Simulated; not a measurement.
# K2Li2S2Zn3WO6, a composed functional: a self-consistent calculation at fixed positions

Program: an electronic-structure code (development build), plane waves with its own PAW datasets. The cell is a stack of two films. It was generated, and needn't be a real material.

## Input

Lengths are in Å, energies in eV and positions fractional. Keys for the starting density, mixing and convergence are left out.

```yaml
crystal:
  lattice:
    - [5.260324, -0.051469, 0.051107]
    - [2.585586, 4.539482, 0.083595]
    - [0.132841, 0.174203, 14.108273]
  atoms:
    - { symbol: K, position: [0.070711, 0.627852, 0.579152] }
    - { symbol: K, position: [0.074732, 0.619375, 0.250379] }
    - { symbol: Li, position: [0.736363, 0.297294, 0.082654] }
    - { symbol: Li, position: [0.399114, 0.951236, 0.413256] }
    - { symbol: S, position: [0.415764, 0.939015, 0.080769] }
    - { symbol: S, position: [0.736218, 0.293907, 0.409455] }
    - { symbol: Zn, position: [0.289104, 0.978197, 0.94937] }
    - { symbol: W, position: [0.612946, 0.310219, 0.792687] }
    - { symbol: O, position: [0.434629, 0.675949, 0.883956] }
    - { symbol: O, position: [0.987099, 0.122333, 0.886232] }
    - { symbol: O, position: [0.813224, 0.933437, 0.718496] }
    - { symbol: O, position: [0.257339, 0.485182, 0.717457] }
    - { symbol: O, position: [0.804514, 0.490566, 0.719864] }
    - { symbol: O, position: [0.434106, 0.123872, 0.883786] }
    - { symbol: Zn, position: [0.940036, 0.647229, 0.878749] }
    - { symbol: Zn, position: [0.301607, 0.964753, 0.725521] }
kpoints:
  mp_grid: { grid: [4, 4, 2], shift: [0.0, 0.0, 0.0] }
magnetization:
  spin_polarized: false
scf:
  occupations: { method: gaussian, width: 0.013 }
  lower_state_search: "off"
hamiltonian:
  pseudopotentials: { kind: paw }
  xc: { exchange: rpbe, correlation: pbe }
basis:
  ecutwfc: 420
```

## Result

- Free energy: -29086.9498 eV per cell, -1817.9344 eV per atom (its zero depends on the PAW datasets)
- Energy extrapolated to zero smearing: -29086.9498 eV per cell
- Valence electrons: 122
- k-points at the start of the run: 20
- Spin: not polarised

Electrons near each atom are the smooth valence density's integral over a sphere (radii in Å: K 1.40, Li 1.40, S 1.32, Zn 1.40, W 1.40, O 0.95). The spheres may overlap, only waves up to 11 Å⁻¹ are summed, and the values aren't ionic charges.

| Atom | Electrons |
|---|---|
| K 1 | 8.01 |
| K 2 | 7.79 |
| Li 3 | 2.21 |
| Li 4 | 2.24 |
| S 5 | 5.51 |
| S 6 | 5.11 |
| Zn 7 | 14.86 |
| W 8 | 12.65 |
| O 9 | 5.75 |
| O 10 | 5.76 |
| O 11 | 5.56 |
| O 12 | 5.65 |
| O 13 | 5.60 |
| O 14 | 5.86 |
| Zn 15 | 10.59 |
| Zn 16 | 10.63 |

Long-wave Fourier components of the smooth valence density, as its integral over the cell times exp(-iG·r), in electrons:

| h k l | d, Å | Re | Im |
|---|---|---|---|
| 0 0 1 | 14.103 | 23.8 | 52.3 |
| 0 0 2 | 7.051 | -21.3 | 24.8 |
| 0 0 3 | 4.701 | -3.15 | -0.36 |
| 1 0 0 | 4.596 | 1.00 | -10.7 |
| 0 1 0 | 4.564 | 4.01 | 6.00 |
| 1 1 0 | 4.518 | -2.03 | -3.12 |
| 1 0 1 | 4.376 | -6.61 | -11.5 |
| 0 1 1 | 4.374 | 15.3 | 3.59 |
| 1 0 -1 | 4.365 | -9.62 | -3.17 |
| 1 1 1 | 4.340 | -0.54 | -13.1 |
| 0 1 -1 | 4.310 | 12.6 | -2.87 |
| 1 1 -1 | 4.266 | -5.36 | -15.8 |
| 0 1 2 | 3.876 | 17.1 | 6.11 |
| 1 0 2 | 3.858 | -4.36 | -10.1 |

This state isn't known to be the ground state.
